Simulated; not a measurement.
# Hf2CoBr, PBE: a self-consistent calculation at fixed positions

Program: an electronic-structure code (development build), plane waves with its own PAW datasets. The cell is a known structure type with other elements put in, at an estimated volume. It was generated, and needn't be a real material.

## Input

Lengths are in Å, energies in eV and positions fractional. Keys for the starting density, mixing and convergence are left out.

```yaml
crystal:
  lattice:
    - [3.614254, 0.0, 0.0]
    - [-1.807127, 3.130038, 0.0]
    - [0.0, -2.086689, 6.690406]
  atoms:
    - { symbol: Hf, position: [0.2277, 0.4554, 0.6831] }
    - { symbol: Hf, position: [0.7723, 0.5446, 0.3169] }
    - { symbol: Co, position: [0.5, 0.0, 0.5] }
    - { symbol: Br, position: [0.0, 0.0, 0.0] }
kpoints:
  mp_grid: { grid: [6, 6, 3], shift: [0.0, 0.5, 0.0] }
magnetization:
  spin_polarized: false
scf:
  occupations: { method: methfessel_paxton, width: 0.0182 }
  lower_state_search: "off"
hamiltonian:
  pseudopotentials: { kind: paw }
  xc: pbe
basis:
  ecutwfc: 420
```

## Result

- Free energy: -39353.3739 eV per cell, -9838.3435 eV per atom (its zero depends on the PAW datasets)
- Energy extrapolated to zero smearing: -39353.3738 eV per cell
- Valence electrons: 76
- k-points at the start of the run: 33
- Spin: not polarised

Electrons near each atom are the smooth valence density's integral over a sphere (radii in Å: Hf 1.40, Co 1.39, Br 1.40). The spheres may overlap, only waves up to 11 Å⁻¹ are summed, and the values aren't ionic charges.

| Atom | Electrons |
|---|---|
| Hf 1 | 24.19 |
| Hf 2 | 24.19 |
| Co 3 | 17.63 |
| Br 4 | 6.19 |

Long-wave Fourier components of the smooth valence density, as its integral over the cell times exp(-iG·r), in electrons:

| h k l | d, Å | Re | Im |
|---|---|---|---|
| 0 0 1 | 6.690 | -29.6 | 0.00 |
| 0 0 2 | 3.345 | -8.00 | 0.00 |
| 0 1 -1 | 3.093 | -4.96 | 0.00 |
| 1 0 0 | 3.093 | -4.96 | 0.00 |
| 1 -1 0 | 3.093 | -4.96 | 0.00 |
| 1 0 -1 | 2.988 | -17.8 | 0.00 |
| 1 -1 1 | 2.988 | -17.8 | 0.00 |
| 0 1 0 | 2.988 | -17.8 | 0.00 |
| 1 0 1 | 2.656 | 40.8 | 0.00 |
| 1 -1 -1 | 2.656 | 40.8 | 0.00 |
| 0 1 -2 | 2.656 | 40.9 | 0.00 |
| 1 0 -2 | 2.468 | 10.1 | 0.00 |
| 1 -1 2 | 2.468 | 10.1 | 0.00 |
| 0 1 1 | 2.468 | 10.1 | 0.00 |

This state isn't known to be the ground state.
